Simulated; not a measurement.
# As2Cs2H4O8, r2SCAN: a self-consistent calculation at fixed positions

Program: an electronic-structure code (development build), plane waves with its own PAW datasets. The cell is disordered. It was generated, and needn't be a real material.

## Input

Lengths are in Å, energies in eV and positions fractional. Keys for the starting density, mixing and convergence are left out.

```yaml
crystal:
  lattice:
    - [5.938133, 0.645349, 0.456675]
    - [0.79533, 6.784012, -0.109764]
    - [-0.352094, -1.42393, 7.166521]
  atoms:
    - { symbol: As, position: [0.128271, 0.94683, 0.140464] }
    - { symbol: As, position: [0.225581, 0.67958, 0.384427] }
    - { symbol: Cs, position: [0.754471, 0.56401, 0.607433] }
    - { symbol: Cs, position: [0.354498, 0.200598, 0.832938] }
    - { symbol: H, position: [0.199845, 0.99622, 0.421979] }
    - { symbol: H, position: [0.227079, 0.631079, 0.04421] }
    - { symbol: H, position: [0.282255, 0.492818, 0.580956] }
    - { symbol: H, position: [0.206146, 0.667814, 0.849866] }
    - { symbol: O, position: [0.499932, 0.560052, 0.134782] }
    - { symbol: O, position: [0.774343, 0.352815, 0.170553] }
    - { symbol: O, position: [0.513268, 0.85222, 0.212098] }
    - { symbol: O, position: [0.959305, 0.591009, 0.097322] }
    - { symbol: O, position: [0.8571, 0.00629, 0.588553] }
    - { symbol: O, position: [0.106248, 0.377622, 0.245378] }
    - { symbol: O, position: [0.110757, 0.838586, 0.707724] }
    - { symbol: O, position: [0.753133, 0.989718, 0.059633] }
kpoints:
  mp_grid: { grid: [3, 3, 3], shift: [0.0, 0.5, 0.0] }
magnetization:
  spin_polarized: false
scf:
  occupations: { method: fermi_dirac }
  lower_state_search: "off"
hamiltonian:
  pseudopotentials: { kind: paw }
  xc: r2scan
basis:
  ecutwfc: 500
```

## Result

- Free energy: -25679.2338 eV per cell, -1604.9521 eV per atom (its zero depends on the PAW datasets)
- Energy extrapolated to zero smearing: -25679.0646 eV per cell
- Valence electrons: 100
- k-points at the start of the run: 14
- Spin: not polarised

Electrons near each atom are the smooth valence density's integral over a sphere (radii in Å: As 1.40, Cs 1.40, H 0.66, O 0.95). The spheres may overlap, only waves up to 11 Å⁻¹ are summed, and the values aren't ionic charges.

| Atom | Electrons |
|---|---|
| As 1 | 13.45 |
| As 2 | 13.46 |
| Cs 3 | 6.67 |
| Cs 4 | 6.68 |
| H 5 | 0.49 |
| H 6 | 0.48 |
| H 7 | 0.53 |
| H 8 | 0.46 |
| O 9 | 5.27 |
| O 10 | 5.15 |
| O 11 | 5.23 |
| O 12 | 5.22 |
| O 13 | 5.25 |
| O 14 | 5.27 |
| O 15 | 5.31 |
| O 16 | 5.23 |

Long-wave Fourier components of the smooth valence density, as its integral over the cell times exp(-iG·r), in electrons:

| h k l | d, Å | Re | Im |
|---|---|---|---|
| 0 0 1 | 7.133 | 7.90 | -25.7 |
| 0 1 0 | 6.497 | 2.05 | 20.1 |
| 1 0 0 | 5.833 | 15.1 | -13.8 |
| 0 1 -1 | 5.440 | -1.64 | -13.1 |
| 1 1 0 | 4.935 | 18.1 | 1.97 |
| 1 0 1 | 4.645 | -9.94 | -0.42 |
| 1 0 -1 | 4.396 | 6.81 | 6.68 |
| 0 1 1 | 4.348 | 15.3 | -1.58 |
| 1 1 -1 | 4.309 | 3.62 | 3.79 |
| 1 -1 0 | 3.919 | -6.47 | -5.31 |
| 1 1 1 | 3.847 | -14.0 | -12.6 |
| 1 -1 1 | 3.714 | 14.8 | 5.96 |
| 0 0 2 | 3.567 | -9.86 | -25.6 |
| 0 1 -2 | 3.467 | -2.08 | 10.4 |

This state isn't known to be the ground state.
